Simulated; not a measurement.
# S4Mn2W2, PBE with spin-orbit coupling: a self-consistent calculation at fixed positions

Program: an electronic-structure code (development build), plane waves with its own PAW datasets. The cell is a known structure type with other elements put in, at an estimated volume. It was generated, and needn't be a real material.

## Input

Lengths are in Å, energies in eV and positions fractional. Keys for the starting density, mixing and convergence are left out.

```yaml
crystal:
  lattice:
    - [1.64672669, 2.85221292, 0.0]
    - [-1.64672669, 2.85221292, 0.0]
    - [0.0, 0.0, 14.20705668]
  atoms:
    - { symbol: S, position: [0.3333, 0.3334, 0.142] }
    - { symbol: S, position: [0.6666, 0.6667, 0.642] }
    - { symbol: S, position: [0.3333, 0.3334, 0.358] }
    - { symbol: S, position: [0.6667, 0.6667, 0.858] }
    - { symbol: Mn, position: [0.0, 0.0, 0.25], spin: 4.5, spin_axis: [0.0, 0.0, 1.0] }
    - { symbol: Mn, position: [0.0, 0.0, 0.75], spin: -4.5, spin_axis: [0.0, 0.0, 1.0] }
    - { symbol: W, position: [0.0, 0.0, 0.0], spin: 1, spin_axis: [0.0, 0.0, 1.0] }
    - { symbol: W, position: [0.0, 0.0, 0.5], spin: -1, spin_axis: [0.0, 0.0, 1.0] }
kpoints:
  mp_grid: { grid: [6, 6, 2], shift: [0.0, 0.0, 0.0] }
magnetization:
  noncollinear: true
  spin_orbit: true
scf:
  occupations: { method: gaussian, width: 0.0344 }
hamiltonian:
  pseudopotentials: { kind: paw_fr }
  xc: pbe
basis:
  ecutwfc: 420
```

## Result

- Free energy: -32224.2986 eV per cell, -4028.0373 eV per atom (its zero depends on the PAW datasets)
- Energy extrapolated to zero smearing: -32224.2952 eV per cell
- Valence electrons: 82
- k-points at the start of the run: 72
- Spin: spinor wavefunctions
- Total spin moment of the cell: about (0.0, 0.0, 0.0) μB

Electrons near each atom are the smooth valence density's integral over a sphere (radii in Å: S 1.32, Mn 1.40, W 1.40). The spheres may overlap, only waves up to 11 Å⁻¹ are summed, and the values aren't ionic charges. The spin moments are the program's own, under a smooth weight round each atom that overlaps its neighbours', so an atom can show some of a neighbour's spin and they needn't add up to the total.

| Atom | Electrons | Spin moment (x, y, z), μB |
|---|---|---|
| S 1 | 5.43 | 0.00, 0.00, 0.07 |
| S 2 | 5.43 | 0.00, 0.00, -0.07 |
| S 3 | 5.43 | 0.00, 0.00, 0.07 |
| S 4 | 5.43 | 0.00, 0.00, -0.07 |
| Mn 5 | 14.45 | -0.06, 0.07, 3.27 |
| Mn 6 | 14.45 | 0.06, -0.07, -3.27 |
| W 7 | 11.97 | 0.00, 0.00, 0.00 |
| W 8 | 11.97 | 0.00, 0.00, 0.01 |

Long-wave Fourier components of the smooth valence density, as its integral over the cell times exp(-iG·r), in electrons:

| h k l | d, Å | Re | Im |
|---|---|---|---|
| 0 0 2 | 7.104 | -7.57 | 0.00 |
| 0 0 4 | 3.552 | 27.9 | 0.00 |
| 0 1 0 | 2.852 | 28.9 | 0.00 |
| 1 0 0 | 2.852 | 28.9 | 0.00 |
| 1 1 0 | 2.852 | 28.9 | 0.00 |
| 0 1 1 | 2.796 | -6.07 | 0.00 |
| 0 1 -1 | 2.796 | 6.07 | 0.00 |
| 1 0 1 | 2.796 | -6.07 | 0.00 |
| 1 0 -1 | 2.796 | 6.07 | 0.00 |
| 1 1 1 | 2.796 | 6.07 | 0.00 |
| 1 1 -1 | 2.796 | -6.07 | 0.00 |
| 0 1 2 | 2.647 | -5.91 | 0.00 |
| 0 1 -2 | 2.647 | -5.91 | 0.00 |
| 1 0 2 | 2.647 | -5.91 | 0.00 |

This state isn't known to be the ground state.
